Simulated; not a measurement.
# Ge8N4Be5, a composed functional: a self-consistent calculation at fixed positions

Program: an electronic-structure code (development build), plane waves with its own PAW datasets. The system is an isolated atom, molecule or cluster in a periodic box.

## Input

Lengths are in Å, energies in eV and positions fractional. Keys for the starting density, mixing and convergence are left out.

```yaml
crystal:
  lattice:
    - [12.548449, 0.0, 0.0]
    - [0.0, 12.817465, 0.0]
    - [0.0, 0.0, 12.927093]
  atoms:
    - { symbol: Ge, position: [0.422982481, 0.298324874, 0.513185287] }
    - { symbol: "N", position: [0.370549393, 0.549835907, 0.507323286] }
    - { symbol: Be, position: [0.503154941, 0.501830377, 0.487306091] }
    - { symbol: Be, position: [0.304720412, 0.467667485, 0.587423603] }
    - { symbol: "N", position: [0.565042948, 0.493332558, 0.602520496] }
    - { symbol: Ge, position: [0.579818983, 0.701675126, 0.463266194] }
    - { symbol: Ge, position: [0.384269102, 0.673060314, 0.563810203] }
    - { symbol: Ge, position: [0.309787382, 0.561047222, 0.39138975] }
    - { symbol: Ge, position: [0.480052405, 0.531164672, 0.704205065] }
    - { symbol: "N", position: [0.48755911, 0.383990428, 0.430728032] }
    - { symbol: Be, position: [0.504218151, 0.594277868, 0.295794935] }
    - { symbol: Be, position: [0.61606989, 0.331306578, 0.410569297] }
    - { symbol: "N", position: [0.562669992, 0.579049979, 0.404804015] }
    - { symbol: Ge, position: [0.427991095, 0.39345752, 0.314773121] }
    - { symbol: Ge, position: [0.695279588, 0.540114546, 0.389209266] }
    - { symbol: Be, position: [0.675941289, 0.568482396, 0.600509011] }
    - { symbol: Ge, position: [0.597976231, 0.366433927, 0.623424897] }
kpoints:
  mp_grid: { grid: [1, 1, 1], shift: [0.0, 0.0, 0.0] }
magnetization:
  spin_polarized: false
scf:
  occupations: { method: fermi_dirac }
  lower_state_search: "off"
hamiltonian:
  pseudopotentials: { kind: paw }
  xc: { exchange: { slater: 0.86, rpw86: 0.14 }, correlation: pbe }
basis:
  ecutwfc: 420
```

## Result

- Free energy: -35496.7361 eV per cell, -2088.0433 eV per atom (its zero depends on the PAW datasets)
- Energy extrapolated to zero smearing: -35496.5451 eV per cell
- Valence electrons: 142
- k-points at the start of the run: 1
- Spin: not polarised

Electrons near each atom are the smooth valence density's integral over a sphere (radii in Å: Ge 1.40, N 1.02, Be 1.31). The spheres may overlap, only waves up to 11 Å⁻¹ are summed, and the values aren't ionic charges.

| Atom | Electrons |
|---|---|
| Ge 1 | 13.29 |
| N 2 | 5.37 |
| Be 3 | 3.92 |
| Be 4 | 1.80 |
| N 5 | 5.39 |
| Ge 6 | 13.26 |
| Ge 7 | 13.25 |
| Ge 8 | 13.40 |
| Ge 9 | 13.17 |
| N 10 | 5.40 |
| Be 11 | 2.09 |
| Be 12 | 1.63 |
| N 13 | 5.39 |
| Ge 14 | 13.43 |
| Ge 15 | 13.23 |
| Be 16 | 1.82 |
| Ge 17 | 13.37 |

Long-wave Fourier components of the smooth valence density, as its integral over the cell times exp(-iG·r), in electrons:

| h k l | d, Å | Re | Im |
|---|---|---|---|
| 0 0 1 | 12.927 | -104 | -6.46 |
| 0 1 0 | 12.818 | -98.7 | 4.81 |
| 1 0 0 | 12.548 | -104 | -7.45 |
| 0 1 1 | 9.102 | 69.0 | -0.91 |
| 0 1 -1 | 9.102 | 66.2 | -13.2 |
| 1 0 1 | 9.004 | 71.7 | 2.97 |
| 1 0 -1 | 9.004 | 77.7 | 7.40 |
| 1 1 0 | 8.967 | 69.6 | 5.55 |
| 1 -1 0 | 8.967 | 70.1 | 2.61 |
| 1 1 1 | 7.368 | -40.6 | 11.7 |
| 1 1 -1 | 7.368 | -50.3 | -13.5 |
| 1 -1 1 | 7.368 | -44.8 | -11.1 |
| 1 -1 -1 | 7.368 | -48.1 | 4.01 |
| 0 0 2 | 6.463 | 31.1 | 11.6 |

This state isn't known to be the ground state.
